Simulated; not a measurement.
# Ru5Tb, PBE: a self-consistent calculation at fixed positions

Program: an electronic-structure code (development build), plane waves with its own PAW datasets. The cell is a known structure type with other elements put in, then strained and with its atoms displaced. It was generated, and needn't be a real material.

## Input

Lengths are in Å, energies in eV and positions fractional. Keys for the starting density, mixing and convergence are left out.

```yaml
crystal:
  lattice:
    - [5.044468, 0.000312, -0.000946]
    - [-2.521964, 4.348644, 0.010929]
    - [-0.000769, 0.009817, 4.091213]
  atoms:
    - { symbol: Ru, position: [0.49112, 0.97725, 0.487212] }
    - { symbol: Ru, position: [0.495812, 0.491473, 0.489703] }
    - { symbol: Ru, position: [0.000816, 0.501969, 0.490013] }
    - { symbol: Tb, position: [0.994793, 0.982326, 0.999901] }
    - { symbol: Ru, position: [0.321058, 0.652466, 0.001414] }
    - { symbol: Ru, position: [0.660621, 0.326449, 0.9944] }
kpoints:
  mp_grid: { grid: [4, 4, 5], shift: [0.0, 0.5, 0.0] }
magnetization:
  spin_polarized: false
scf:
  occupations: { method: fermi_dirac }
  lower_state_search: "off"
hamiltonian:
  pseudopotentials: { kind: paw }
  xc: pbe
basis:
  ecutwfc: 420
```

## Result

- Free energy: -39330.1300 eV per cell, -6555.0217 eV per atom (its zero depends on the PAW datasets)
- Energy extrapolated to zero smearing: -39329.6961 eV per cell
- Valence electrons: 99
- k-points at the start of the run: 40
- Spin: not polarised

Electrons near each atom are the smooth valence density's integral over a sphere (radii in Å: Ru 1.40, Tb 1.40). The spheres may overlap, only waves up to 11 Å⁻¹ are summed, and the values aren't ionic charges.

| Atom | Electrons |
|---|---|
| Ru 1 | 15.75 |
| Ru 2 | 15.75 |
| Ru 3 | 15.77 |
| Tb 4 | 17.06 |
| Ru 5 | 15.72 |
| Ru 6 | 15.62 |

Long-wave Fourier components of the smooth valence density, as its integral over the cell times exp(-iG·r), in electrons:

| h k l | d, Å | Re | Im |
|---|---|---|---|
| 1 0 0 | 4.364 | -9.71 | -1.30 |
| 1 -1 0 | 4.363 | -10.1 | -0.39 |
| 0 1 0 | 4.349 | -10.8 | 2.04 |
| 0 0 1 | 4.091 | 2.25 | -2.18 |
| 1 -1 -1 | 2.989 | 11.1 | -1.97 |
| 1 0 1 | 2.988 | 11.4 | 1.34 |
| 0 1 1 | 2.987 | 11.7 | 0.01 |
| 1 0 -1 | 2.982 | 12.3 | 0.03 |
| 1 -1 1 | 2.980 | 11.9 | -0.70 |
| 0 1 -1 | 2.973 | 10.7 | -0.72 |
| 2 -1 0 | 2.522 | 17.9 | 0.09 |
| 1 1 0 | 2.514 | 17.8 | 2.57 |
| 1 -2 0 | 2.514 | 17.9 | -0.41 |
| 2 0 0 | 2.182 | 21.3 | 0.77 |

This state isn't known to be the ground state.
